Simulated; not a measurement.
# Sb4Eu4Ag4, PBE: a self-consistent calculation at fixed positions

Program: an electronic-structure code (development build), plane waves with its own PAW datasets. The cell is strained, with displaced atoms. It was generated, and needn't be a real material.

## Input

Lengths are in Å, energies in eV and positions fractional. Keys for the starting density, mixing and convergence are left out.

```yaml
crystal:
  lattice:
    - [7.353445, 4.204062, -0.019232]
    - [-2.46337, 4.22523, 0.020752]
    - [2.410212, 4.236281, 8.434465]
  atoms:
    - { symbol: Sb, position: [0.02302, 0.409867, 0.257387] }
    - { symbol: Sb, position: [0.569552, 0.90033, 0.274988] }
    - { symbol: Sb, position: [0.463876, 0.128875, 0.750186] }
    - { symbol: Sb, position: [0.948747, 0.657911, 0.76088] }
    - { symbol: Eu, position: [0.011114, 0.970664, 0.97752] }
    - { symbol: Eu, position: [0.490839, 0.491431, 0.99964] }
    - { symbol: Eu, position: [0.218834, 0.257262, 0.529967] }
    - { symbol: Eu, position: [0.759697, 0.786626, 0.469002] }
    - { symbol: Ag, position: [0.298285, 0.595792, 0.739949] }
    - { symbol: Ag, position: [0.790599, 0.129724, 0.750716] }
    - { symbol: Ag, position: [0.25151, 0.884272, 0.246485] }
    - { symbol: Ag, position: [0.722457, 0.372561, 0.217802] }
kpoints:
  mp_grid: { grid: [3, 4, 2], shift: [0.0, 0.5, 0.5] }
magnetization:
  spin_polarized: false
scf:
  occupations: { method: fermi_dirac }
  lower_state_search: "off"
hamiltonian:
  pseudopotentials: { kind: paw }
  xc: pbe
basis:
  ecutwfc: 420
```

## Result

- Free energy: -91345.9722 eV per cell, -7612.1643 eV per atom (its zero depends on the PAW datasets)
- Energy extrapolated to zero smearing: -91344.1199 eV per cell
- Valence electrons: 204
- k-points at the start of the run: 12
- Spin: not polarised

Electrons near each atom are the smooth valence density's integral over a sphere (radii in Å: Sb 1.40, Eu 1.40, Ag 1.40). The spheres may overlap, only waves up to 11 Å⁻¹ are summed, and the values aren't ionic charges.

| Atom | Electrons |
|---|---|
| Sb 1 | 13.13 |
| Sb 2 | 13.25 |
| Sb 3 | 13.15 |
| Sb 4 | 13.17 |
| Eu 5 | 14.70 |
| Eu 6 | 14.66 |
| Eu 7 | 14.68 |
| Eu 8 | 14.72 |
| Ag 9 | 18.06 |
| Ag 10 | 18.09 |
| Ag 11 | 17.99 |
| Ag 12 | 18.19 |

Long-wave Fourier components of the smooth valence density, as its integral over the cell times exp(-iG·r), in electrons:

| h k l | d, Å | Re | Im |
|---|---|---|---|
| 0 0 1 | 8.433 | 1.51 | 2.59 |
| 1 0 0 | 7.583 | 0.65 | 3.35 |
| 1 0 1 | 7.556 | 5.45 | 4.70 |
| 0 1 1 | 4.708 | 0.53 | -0.72 |
| 1 0 -1 | 4.694 | -8.14 | -1.28 |
| 0 1 0 | 4.686 | 2.12 | -0.10 |
| 1 0 2 | 4.675 | -3.00 | -0.44 |
| 1 -1 0 | 4.251 | -6.36 | 2.43 |
| 2 0 1 | 4.235 | 0.77 | 9.98 |
| 1 1 1 | 4.220 | -4.45 | 7.36 |
| 0 0 2 | 4.217 | -57.1 | 1.26 |
| 1 -1 -1 | 3.811 | 12.7 | -26.1 |
| 2 0 0 | 3.792 | -17.3 | 7.29 |
| 1 1 2 | 3.781 | -11.4 | -8.05 |

This state isn't known to be the ground state.
